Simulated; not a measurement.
# Ga4Au4Ca4, PBE: a self-consistent calculation at fixed positions

Program: an electronic-structure code (development build), plane waves with its own PAW datasets. The cell matches entry 1510615 of the Crystallography Open Database, at 1.037 times its volume per atom.

## Input

Lengths are in Å, energies in eV and positions fractional. Keys for the starting density, mixing and convergence are left out.

```yaml
crystal:
  lattice:
    - [7.371345, 0.0, 0.0]
    - [0.0, 4.597727, 0.0]
    - [0.0, 0.0, 7.827879]
  atoms:
    - { symbol: Ga, position: [0.1807, 0.25, 0.0792] }
    - { symbol: Ga, position: [0.3193, 0.75, 0.5792] }
    - { symbol: Ga, position: [0.6807, 0.25, 0.4208] }
    - { symbol: Ga, position: [0.8193, 0.75, 0.9208] }
    - { symbol: Au, position: [0.2947, 0.25, 0.4063] }
    - { symbol: Au, position: [0.2053, 0.75, 0.9063] }
    - { symbol: Au, position: [0.7947, 0.25, 0.0937] }
    - { symbol: Au, position: [0.7053, 0.75, 0.5937] }
    - { symbol: Ca, position: [0.0062, 0.25, 0.6994] }
    - { symbol: Ca, position: [0.4938, 0.75, 0.1994] }
    - { symbol: Ca, position: [0.5062, 0.25, 0.8006] }
    - { symbol: Ca, position: [0.9938, 0.75, 0.3006] }
kpoints:
  mp_grid: { grid: [3, 4, 3], shift: [0.5, 0.5, 0.5] }
magnetization:
  spin_polarized: false
scf:
  occupations: { method: fermi_dirac }
  lower_state_search: "off"
hamiltonian:
  pseudopotentials: { kind: paw }
  xc: pbe
basis:
  ecutwfc: 420
```

## Result

- Free energy: -75005.5551 eV per cell, -6250.4629 eV per atom (its zero depends on the PAW datasets)
- Energy extrapolated to zero smearing: -75005.4680 eV per cell
- Valence electrons: 168
- k-points at the start of the run: 8
- Spin: not polarised

Electrons near each atom are the smooth valence density's integral over a sphere (radii in Å: Ga 1.40, Au 1.40, Ca 1.40). The spheres may overlap, only waves up to 11 Å⁻¹ are summed, and the values aren't ionic charges.

| Atom | Electrons |
|---|---|
| Ga 1 | 11.99 |
| Ga 2 | 11.99 |
| Ga 3 | 11.99 |
| Ga 4 | 11.99 |
| Au 5 | 17.90 |
| Au 6 | 17.90 |
| Au 7 | 17.90 |
| Au 8 | 17.90 |
| Ca 9 | 8.43 |
| Ca 10 | 8.43 |
| Ca 11 | 8.43 |
| Ca 12 | 8.43 |

Long-wave Fourier components of the smooth valence density, as its integral over the cell times exp(-iG·r), in electrons:

| h k l | d, Å | Re | Im |
|---|---|---|---|
| 1 0 1 | 5.367 | 21.9 | 0.00 |
| 1 0 -1 | 5.367 | 21.9 | 0.00 |
| 0 1 1 | 3.965 | -25.5 | 0.00 |
| 0 1 -1 | 3.965 | 25.5 | 0.00 |
| 0 0 2 | 3.914 | 22.2 | 0.00 |
| 2 0 0 | 3.686 | -46.4 | 0.00 |
| 1 1 1 | 3.491 | 11.2 | 0.00 |
| 1 1 -1 | 3.491 | 11.2 | 0.00 |
| 1 -1 1 | 3.491 | -11.2 | 0.00 |
| 1 -1 -1 | 3.491 | -11.2 | 0.00 |
| 1 0 2 | 3.457 | 16.3 | 0.00 |
| 1 0 -2 | 3.457 | -16.3 | 0.00 |
| 2 0 1 | 3.334 | 2.84 | 0.00 |
| 2 0 -1 | 3.334 | -2.84 | 0.00 |

This state isn't known to be the ground state.
